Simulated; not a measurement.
# CaTe, PBE: a self-consistent calculation at fixed positions

Program: an electronic-structure code (development build), plane waves with its own PAW datasets. The cell is a known structure type with other elements put in, at an estimated volume. It was generated, and needn't be a real material.

## Input

Lengths are in Å, energies in eV and positions fractional. Keys for the starting density, mixing and convergence are left out.

```yaml
crystal:
  lattice:
    - [0.0, 3.214483, 3.214483]
    - [3.214483, 0.0, 3.214483]
    - [3.214483, 3.214483, 0.0]
  atoms:
    - { symbol: Ca, position: [0.0, 0.0, 0.0] }
    - { symbol: Te, position: [0.5, 0.5, 0.5] }
kpoints:
  mp_grid: { grid: [5, 5, 5], shift: [0.0, 0.0, 0.0] }
magnetization:
  spin_polarized: false
scf:
  occupations: { method: fermi_dirac }
  lower_state_search: "off"
hamiltonian:
  pseudopotentials: { kind: paw }
  xc: pbe
basis:
  ecutwfc: 420
```

## Result

- Free energy: -8800.1229 eV per cell, -4400.0614 eV per atom (its zero depends on the PAW datasets)
- Energy extrapolated to zero smearing: -8800.1229 eV per cell
- Valence electrons: 26
- k-points at the start of the run: 10
- Spin: not polarised

Electrons near each atom are the smooth valence density's integral over a sphere (radii in Å: Ca 1.40, Te 1.40). The spheres may overlap, only waves up to 11 Å⁻¹ are summed, and the values aren't ionic charges.

| Atom | Electrons |
|---|---|
| Ca 1 | 8.36 |
| Te 2 | 14.23 |

Long-wave Fourier components of the smooth valence density, as its integral over the cell times exp(-iG·r), in electrons:

| h k l | d, Å | Re | Im |
|---|---|---|---|
| 0 0 1 | 3.712 | -4.64 | 0.00 |
| 0 1 0 | 3.712 | -4.64 | 0.00 |
| 1 0 0 | 3.712 | -4.64 | 0.00 |
| 1 1 1 | 3.712 | -4.64 | 0.00 |
| 0 1 1 | 3.215 | 15.9 | 0.00 |
| 1 0 1 | 3.215 | 15.9 | 0.00 |
| 1 1 0 | 3.215 | 15.9 | 0.00 |
| 1 1 2 | 2.273 | 11.3 | 0.00 |
| 1 2 1 | 2.273 | 11.3 | 0.00 |
| 1 -1 0 | 2.273 | 11.3 | 0.00 |
| 2 1 1 | 2.273 | 11.3 | 0.00 |
| 0 1 -1 | 2.273 | 11.3 | 0.00 |
| 1 0 -1 | 2.273 | 11.3 | 0.00 |
| 1 2 2 | 1.938 | -2.22 | 0.00 |

This state isn't known to be the ground state.
